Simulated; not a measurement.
# Si8Er8, BLYP: a self-consistent calculation at fixed positions

Program: an electronic-structure code (development build), plane waves with its own PAW datasets. The cell is a slab in vacuum. It was generated, and needn't be a real material.

## Input

Lengths are in Å, energies in eV and positions fractional. Keys for the starting density, mixing and convergence are left out.

```yaml
crystal:
  lattice:
    - [5.653313, 0.0, 0.0]
    - [0.02547, 7.982856, 0.0]
    - [0.0, 0.0, 16.338788]
  atoms:
    - { symbol: Si, position: [0.636053, 0.028382, 0.056031] }
    - { symbol: Si, position: [0.615263, 0.033673, 0.289123] }
    - { symbol: Si, position: [0.11599, 0.459494, 0.170214] }
    - { symbol: Si, position: [0.126458, 0.467083, 0.412019] }
    - { symbol: Si, position: [0.870935, 0.543428, 0.053734] }
    - { symbol: Si, position: [0.8773, 0.523267, 0.289492] }
    - { symbol: Si, position: [0.35421, 0.965759, 0.170585] }
    - { symbol: Si, position: [0.40171, 0.966618, 0.402896] }
    - { symbol: Er, position: [0.106153, 0.17817, 0.063903] }
    - { symbol: Er, position: [0.129189, 0.183213, 0.29094] }
    - { symbol: Er, position: [0.626092, 0.320518, 0.174197] }
    - { symbol: Er, position: [0.600934, 0.312638, 0.404701] }
    - { symbol: Er, position: [0.395594, 0.677883, 0.05925] }
    - { symbol: Er, position: [0.389762, 0.675761, 0.286748] }
    - { symbol: Er, position: [0.90763, 0.821601, 0.173773] }
    - { symbol: Er, position: [0.891345, 0.813401, 0.409797] }
kpoints:
  mp_grid: { grid: [3, 3, 1], shift: [0.0, 0.0, 0.0] }
magnetization:
  spin_polarized: false
scf:
  occupations: { method: cold, width: 0.0137 }
  lower_state_search: "off"
hamiltonian:
  pseudopotentials: { kind: paw }
  xc: blyp
basis:
  ecutwfc: 420
```

## Result

- Free energy: -101987.6430 eV per cell, -6374.2277 eV per atom (its zero depends on the PAW datasets)
- Energy extrapolated to zero smearing: -101987.6434 eV per cell
- Valence electrons: 208
- k-points at the start of the run: 5
- Spin: not polarised

Electrons near each atom are the smooth valence density's integral over a sphere (radii in Å: Si 1.40, Er 1.40). The spheres may overlap, only waves up to 11 Å⁻¹ are summed, and the values aren't ionic charges.

| Atom | Electrons |
|---|---|
| Si 1 | 3.20 |
| Si 2 | 3.57 |
| Si 3 | 3.55 |
| Si 4 | 3.21 |
| Si 5 | 3.24 |
| Si 6 | 3.51 |
| Si 7 | 3.53 |
| Si 8 | 3.36 |
| Er 9 | 20.04 |
| Er 10 | 20.08 |
| Er 11 | 20.08 |
| Er 12 | 20.01 |
| Er 13 | 20.01 |
| Er 14 | 20.06 |
| Er 15 | 20.09 |
| Er 16 | 19.97 |

Long-wave Fourier components of the smooth valence density, as its integral over the cell times exp(-iG·r), in electrons:

| h k l | d, Å | Re | Im |
|---|---|---|---|
| 0 0 1 | 16.339 | 16.0 | -141 |
| 0 0 2 | 8.169 | -16.3 | -5.86 |
| 0 1 0 | 7.983 | -0.62 | -0.58 |
| 0 1 1 | 7.173 | -1.63 | 1.26 |
| 0 1 -1 | 7.173 | 1.48 | 0.29 |
| 0 1 2 | 5.710 | 1.54 | 1.56 |
| 0 1 -2 | 5.710 | -0.19 | 2.71 |
| 1 0 0 | 5.653 | 0.38 | -1.84 |
| 0 0 3 | 5.446 | 11.6 | -44.5 |
| 1 0 1 | 5.343 | 1.23 | -19.2 |
| 1 0 -1 | 5.343 | 2.15 | -18.6 |
| 1 0 2 | 4.649 | -4.76 | -2.23 |
| 1 0 -2 | 4.649 | 5.35 | 6.17 |
| 1 1 0 | 4.620 | 32.7 | 0.72 |

This state isn't known to be the ground state.
